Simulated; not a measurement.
# Fe2SnN2, PBEsol +U: a self-consistent calculation at fixed positions

Program: an electronic-structure code (development build), plane waves with its own PAW datasets. The cell is a known structure type with other elements put in, at an estimated volume. It was generated, and needn't be a real material.

## Input

Lengths are in Å, energies in eV and positions fractional. Keys for the starting density, mixing and convergence are left out.

```yaml
crystal:
  lattice:
    - [0.0, 3.40821, 0.0]
    - [3.40821, 0.0, 0.0]
    - [1.704105, 1.704105, -5.417139]
  atoms:
    - { symbol: Fe, position: [0.344, 0.344, 0.312], spin: 4.0 }
    - { symbol: Fe, position: [0.656, 0.656, 0.688], spin: -4.0 }
    - { symbol: Sn, position: [0.0, 0.0, 0.0] }
    - { symbol: "N", position: [0.25, 0.75, 0.5] }
    - { symbol: "N", position: [0.75, 0.25, 0.5] }
kpoints:
  mp_grid: { grid: [6, 6, 4], shift: [0.0, 0.0, 0.0] }
magnetization:
  spin_polarized: true
scf:
  occupations: { method: gaussian, width: 0.2861 }
hamiltonian:
  pseudopotentials: { kind: paw }
  xc: pbesol
  hubbard:
    projectors: all-electron-ortho-atomic
    sites: [{ species: Fe, l: d, u: 2.71, j: 0.41 }]
    double_counting: amf
basis:
  ecutwfc: 420
```

## Result

- Free energy: -15602.7507 eV per cell, -3120.5501 eV per atom (its zero depends on the PAW datasets)
- Energy extrapolated to zero smearing: -15602.6935 eV per cell
- Valence electrons: 56
- k-points at the start of the run: 76 (the crystal's symmetry wasn't imposed)
- Spin: collinear, with every site's spin moment under 0.01 μB

Electrons near each atom are the smooth valence density's integral over a sphere (radii in Å: Fe 1.40, Sn 1.40, N 1.02). The spheres may overlap, only waves up to 11 Å⁻¹ are summed, and the values aren't ionic charges.

| Atom | Electrons |
|---|---|
| Fe 1 | 16.22 |
| Fe 2 | 16.22 |
| Sn 3 | 12.18 |
| N 4 | 4.77 |
| N 5 | 4.77 |

Long-wave Fourier components of the smooth valence density, as its integral over the cell times exp(-iG·r), in electrons:

| h k l | d, Å | Re | Im |
|---|---|---|---|
| 0 0 1 | 5.417 | -8.16 | 0.00 |
| 0 1 0 | 3.251 | -4.58 | 0.00 |
| 0 1 1 | 3.251 | -4.58 | 0.00 |
| 1 0 0 | 3.251 | -4.59 | 0.00 |
| 1 0 1 | 3.251 | -4.58 | 0.00 |
| 0 0 2 | 2.709 | -1.66 | 0.00 |
| 0 1 2 | 2.479 | 26.4 | 0.00 |
| 0 1 -1 | 2.479 | 26.4 | 0.00 |
| 1 0 2 | 2.479 | 26.4 | 0.00 |
| 1 0 -1 | 2.479 | 26.4 | 0.00 |
| 1 1 1 | 2.410 | 20.9 | 0.00 |
| 1 -1 0 | 2.410 | 20.9 | 0.00 |
| 1 1 0 | 2.202 | 3.59 | 0.00 |
| 1 1 2 | 2.202 | 3.59 | 0.00 |

This state isn't known to be the ground state.
